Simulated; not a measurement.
# C2Rb2Pt, r2SCAN: a self-consistent calculation at fixed positions

Program: an electronic-structure code (development build), plane waves with its own PAW datasets. The cell is a known structure type with other elements put in, then strained and with its atoms displaced. It was generated, and needn't be a real material.

## Input

Lengths are in Å, energies in eV and positions fractional. Keys for the starting density, mixing and convergence are left out.

```yaml
crystal:
  lattice:
    - [5.596557, 0.064531, 0.005403]
    - [-2.742393, 5.072488, -0.06952]
    - [0.005019, -0.071664, 5.207178]
  atoms:
    - { symbol: C, position: [0.003599, 0.00575, 0.373328] }
    - { symbol: C, position: [0.999462, 0.994735, 0.617952] }
    - { symbol: Rb, position: [0.353273, 0.667431, 0.282891] }
    - { symbol: Rb, position: [0.66848, 0.336034, 0.73372] }
    - { symbol: Pt, position: [0.99015, 0.9875, 0.997489] }
kpoints:
  mp_grid: { grid: [4, 4, 4], shift: [0.0, 0.5, 0.0] }
magnetization:
  spin_polarized: false
scf:
  occupations: { method: gaussian, width: 0.0673 }
  lower_state_search: "off"
hamiltonian:
  pseudopotentials: { kind: paw }
  xc: r2scan
basis:
  ecutwfc: 500
```

## Result

- Free energy: -19596.6719 eV per cell, -3919.3344 eV per atom (its zero depends on the PAW datasets)
- Energy extrapolated to zero smearing: -19596.6719 eV per cell
- Valence electrons: 44
- k-points at the start of the run: 32
- Spin: not polarised

Electrons near each atom are the smooth valence density's integral over a sphere (radii in Å: C 1.06, Rb 1.40, Pt 1.40). The spheres may overlap, only waves up to 11 Å⁻¹ are summed, and the values aren't ionic charges.

| Atom | Electrons |
|---|---|
| C 1 | 4.30 |
| C 2 | 4.29 |
| Rb 3 | 7.45 |
| Rb 4 | 7.45 |
| Pt 5 | 17.30 |

Long-wave Fourier components of the smooth valence density, as the integral over the cell of the density times exp(-iG·r), in electrons:

| h k l | d, Å | Re | Im |
|---|---|---|---|
| 0 0 1 | 5.206 | 8.31 | 0.21 |
| 0 1 0 | 5.102 | 15.4 | 1.26 |
| 1 0 0 | 4.954 | 14.7 | 1.35 |
| 1 -1 0 | 4.860 | 15.9 | 0.03 |
| 0 1 -1 | 3.694 | 0.76 | 0.59 |
| 1 0 -1 | 3.608 | 18.0 | 0.60 |
| 0 1 1 | 3.596 | 17.9 | 0.50 |
| 1 -1 1 | 3.579 | 18.3 | -1.15 |
| 1 0 1 | 3.569 | 0.99 | 1.81 |
| 1 -1 -1 | 3.527 | 0.20 | -0.22 |
| 1 1 0 | 2.936 | 23.0 | 0.81 |
| 1 -2 0 | 2.878 | 22.5 | -1.38 |
| 2 -1 0 | 2.798 | 21.7 | -0.55 |
| 0 0 2 | 2.603 | 3.21 | 0.98 |

This state isn't known to be the ground state.
